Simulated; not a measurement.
# PbBa3O, PBE: a self-consistent calculation at fixed positions

Program: an electronic-structure code (development build), plane waves with its own PAW datasets. The cell matches entry 1525464 of the Crystallography Open Database, at 1.064 times its volume per atom.

## Input

Lengths are in Å, energies in eV and positions fractional. Keys for the starting density, mixing and convergence are left out.

```yaml
crystal:
  lattice:
    - [5.572342, 0.0, 0.0]
    - [0.0, 5.572342, 0.0]
    - [0.0, 0.0, 5.572342]
  atoms:
    - { symbol: Pb, position: [0.5, 0.5, 0.5] }
    - { symbol: Ba, position: [0.5, 0.0, 0.0] }
    - { symbol: Ba, position: [0.0, 0.5, 0.0] }
    - { symbol: Ba, position: [0.0, 0.0, 0.5] }
    - { symbol: O, position: [0.0, 0.0, 0.0] }
kpoints:
  mp_grid: { grid: [3, 3, 3], shift: [0.0, 0.0, 0.0] }
magnetization:
  spin_polarized: false
scf:
  occupations: { method: fermi_dirac, width: 0.0577 }
  lower_state_search: "off"
hamiltonian:
  pseudopotentials: { kind: paw }
  xc: pbe
basis:
  ecutwfc: 420
```

## Result

- Free energy: -30326.8645 eV per cell, -6065.3729 eV per atom (its zero depends on the PAW datasets)
- Energy extrapolated to zero smearing: -30326.8593 eV per cell
- Valence electrons: 50
- k-points at the start of the run: 4
- Spin: not polarised

Electrons near each atom are the smooth valence density's integral over a sphere (radii in Å: Pb 1.40, Ba 1.40, O 0.95). The spheres may overlap, only waves up to 11 Å⁻¹ are summed, and the values aren't ionic charges.

| Atom | Electrons |
|---|---|
| Pb 1 | 12.04 |
| Ba 2 | 7.38 |
| Ba 3 | 7.38 |
| Ba 4 | 7.38 |
| O 5 | 5.57 |

Long-wave Fourier components of the smooth valence density, as its integral over the cell times exp(-iG·r), in electrons:

| h k l | d, Å | Re | Im |
|---|---|---|---|
| 0 0 1 | 5.572 | 0.98 | 0.00 |
| 0 1 0 | 5.572 | 0.98 | 0.00 |
| 1 0 0 | 5.572 | 0.98 | 0.00 |
| 0 1 1 | 3.940 | 9.74 | 0.00 |
| 0 1 -1 | 3.940 | 9.74 | 0.00 |
| 1 0 1 | 3.940 | 9.74 | 0.00 |
| 1 0 -1 | 3.940 | 9.74 | 0.00 |
| 1 1 0 | 3.940 | 9.74 | 0.00 |
| 1 -1 0 | 3.940 | 9.74 | 0.00 |
| 1 1 1 | 3.217 | -14.7 | 0.00 |
| 1 1 -1 | 3.217 | -14.7 | 0.00 |
| 1 -1 1 | 3.217 | -14.7 | 0.00 |
| 1 -1 -1 | 3.217 | -14.7 | 0.00 |
| 0 0 2 | 2.786 | 20.1 | 0.00 |

This state isn't known to be the ground state.
